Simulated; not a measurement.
# As2K4Be, PBE with spin-orbit coupling: a self-consistent calculation at fixed positions

Program: an electronic-structure code (development build), plane waves with its own PAW datasets. The cell is a known structure type with other elements put in, then strained and with its atoms displaced. It was generated, and needn't be a real material.

## Input

Lengths are in Å, energies in eV and positions fractional. Keys for the starting density, mixing and convergence are left out.

```yaml
crystal:
  lattice:
    - [5.96539, -0.02214, 0.064378]
    - [-3.001869, 5.023054, -0.007493]
    - [0.109297, -3.298567, 8.423073]
  atoms:
    - { symbol: As, position: [0.059426, 0.171911, 0.26191] }
    - { symbol: As, position: [0.879384, 0.820519, 0.766674] }
    - { symbol: K, position: [0.354492, 0.769456, 0.138854] }
    - { symbol: K, position: [0.621133, 0.234789, 0.847235] }
    - { symbol: K, position: [0.23404, 0.445822, 0.651446] }
    - { symbol: K, position: [0.815884, 0.582631, 0.378343] }
    - { symbol: Be, position: [0.976835, 0.987568, 0.005429] }
kpoints:
  mp_grid: { grid: [4, 4, 2], shift: [0.5, 0.0, 0.0] }
magnetization:
  noncollinear: true
  spin_orbit: true
scf:
  occupations: { method: fermi_dirac }
hamiltonian:
  pseudopotentials: { kind: paw_fr }
  xc: pbe
basis:
  ecutwfc: 420
```

## Result

- Free energy: -15959.2123 eV per cell, -2279.8875 eV per atom (its zero depends on the PAW datasets)
- Energy extrapolated to zero smearing: -15959.2109 eV per cell
- Valence electrons: 68
- k-points at the start of the run: 16
- Spin: spinor wavefunctions, with every site's spin moment under 0.01 μB

Electrons near each atom are the smooth valence density's integral over a sphere (radii in Å: As 1.40, K 1.40, Be 1.31). The spheres may overlap, only waves up to 11 Å⁻¹ are summed, and the values aren't ionic charges.

| Atom | Electrons |
|---|---|
| As 1 | 14.02 |
| As 2 | 14.12 |
| K 3 | 7.82 |
| K 4 | 7.84 |
| K 5 | 7.84 |
| K 6 | 7.84 |
| Be 7 | 2.01 |

Long-wave Fourier components of the smooth valence density, as its integral over the cell times exp(-iG·r), in electrons:

| h k l | d, Å | Re | Im |
|---|---|---|---|
| 0 0 1 | 8.438 | 1.44 | 1.27 |
| 1 0 0 | 5.031 | 17.2 | 3.17 |
| 1 -1 0 | 5.026 | 14.6 | 2.68 |
| 0 1 -1 | 4.907 | 18.4 | 3.36 |
| 1 -1 1 | 4.788 | 2.75 | 2.93 |
| 1 0 -1 | 4.697 | 4.96 | 4.91 |
| 0 1 0 | 4.676 | 1.90 | 1.46 |
| 0 0 2 | 4.219 | -28.4 | 4.40 |
| 1 0 1 | 4.023 | -17.1 | -4.40 |
| 1 -1 -1 | 3.964 | -14.6 | -3.30 |
| 0 1 -2 | 3.910 | -14.3 | -0.05 |
| 1 -1 2 | 3.633 | 1.39 | -0.96 |
| 0 1 1 | 3.580 | 1.19 | -0.25 |
| 1 0 -2 | 3.553 | 4.40 | -6.35 |

This state isn't known to be the ground state.
